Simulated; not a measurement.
# Pt6Re2Ba2H2Br2, PBEsol: a self-consistent calculation at fixed positions

Program: an electronic-structure code (development build), plane waves with its own PAW datasets. The cell is a stack of two films. It was generated, and needn't be a real material.

## Input

Lengths are in Å, energies in eV and positions fractional. Keys for the starting density, mixing and convergence are left out.

```yaml
crystal:
  lattice:
    - [5.201753, 0.001103, -0.007377]
    - [0.000925, 4.359109, -0.01809]
    - [-0.01979, -0.057817, 13.979]
  atoms:
    - { symbol: Pt, position: [0.759961, 0.204248, 0.15087], spin: 0.0 }
    - { symbol: Pt, position: [0.277441, 0.167089, 0.361168], spin: 0.0 }
    - { symbol: Pt, position: [0.504972, 0.721313, 0.05072], spin: 0.0 }
    - { symbol: Pt, position: [0.047922, 0.744872, 0.257447], spin: 0.0 }
    - { symbol: Pt, position: [0.038822, 0.647747, 0.047831], spin: 0.0 }
    - { symbol: Pt, position: [0.548911, 0.748955, 0.239718], spin: 0.0 }
    - { symbol: Re, position: [0.29747, 0.211075, 0.138781], spin: 2.0 }
    - { symbol: Re, position: [0.791343, 0.148163, 0.365129], spin: -2.0 }
    - { symbol: Ba, position: [0.057171, 0.842927, 0.821], spin: 0.0 }
    - { symbol: Ba, position: [0.609735, 0.315448, 0.638745], spin: 0.0 }
    - { symbol: H, position: [0.1315, 0.363027, 0.720377], spin: 0.0 }
    - { symbol: H, position: [0.639129, 0.877293, 0.690423], spin: 0.0 }
    - { symbol: Br, position: [0.10496, 0.879257, 0.548237], spin: 0.0 }
    - { symbol: Br, position: [0.584662, 0.307498, 0.876508], spin: 0.0 }
kpoints:
  mp_grid: { grid: [4, 4, 2], shift: [0.0, 0.0, 0.0] }
magnetization:
  spin_polarized: true
scf:
  occupations: { method: gaussian, width: 0.0179 }
hamiltonian:
  pseudopotentials: { kind: paw }
  xc: pbesol
basis:
  ecutwfc: 420
```

## Result

- Free energy: -113004.0526 eV per cell, -8071.7180 eV per atom (its zero depends on the PAW datasets)
- Energy extrapolated to zero smearing: -113004.0513 eV per cell
- Valence electrons: 174
- k-points at the start of the run: 20
- Spin: collinear
- Total spin moment of the cell: about -2.4 μB

Electrons near each atom are the smooth valence density's integral over a sphere (radii in Å: Pt 1.40, Re 1.40, Ba 1.40, H 0.66, Br 1.40). The spheres may overlap, only waves up to 11 Å⁻¹ are summed, and the values aren't ionic charges. The spin moments are the program's own, from other spheres that don't overlap.

| Atom | Electrons | Spin moment, μB |
|---|---|---|
| Pt 1 | 17.06 | -0.10 |
| Pt 2 | 16.88 | 0.00 |
| Pt 3 | 17.02 | 0.00 |
| Pt 4 | 16.99 | -0.12 |
| Pt 5 | 16.98 | -0.01 |
| Pt 6 | 17.08 | -0.10 |
| Re 7 | 13.46 | 0.37 |
| Re 8 | 13.28 | -1.74 |
| Ba 9 | 7.33 | 0.00 |
| Ba 10 | 7.40 | 0.00 |
| H 11 | 0.61 | 0.00 |
| H 12 | 0.68 | 0.00 |
| Br 13 | 5.99 | -0.04 |
| Br 14 | 6.04 | 0.00 |

Long-wave Fourier components of the smooth valence density, as its integral over the cell times exp(-iG·r), in electrons:

| h k l | d, Å | Re | Im |
|---|---|---|---|
| 0 0 1 | 13.979 | 28.3 | -71.1 |
| 0 0 2 | 6.989 | -20.7 | -18.9 |
| 1 0 0 | 5.202 | -1.70 | -1.49 |
| 1 0 -1 | 4.880 | -2.94 | 0.21 |
| 1 0 1 | 4.871 | -7.08 | 3.62 |
| 0 0 3 | 4.660 | 9.37 | -10.5 |
| 0 1 0 | 4.359 | 11.3 | 6.31 |
| 1 0 -2 | 4.179 | -6.03 | -14.3 |
| 0 1 -1 | 4.171 | -19.0 | 32.0 |
| 1 0 2 | 4.167 | 7.02 | 2.96 |
| 0 1 1 | 4.152 | -13.8 | 11.0 |
| 0 1 -2 | 3.712 | -19.5 | -10.3 |
| 0 1 2 | 3.685 | -0.52 | 14.8 |
| 0 0 4 | 3.495 | -14.1 | -22.9 |

This state isn't known to be the ground state.
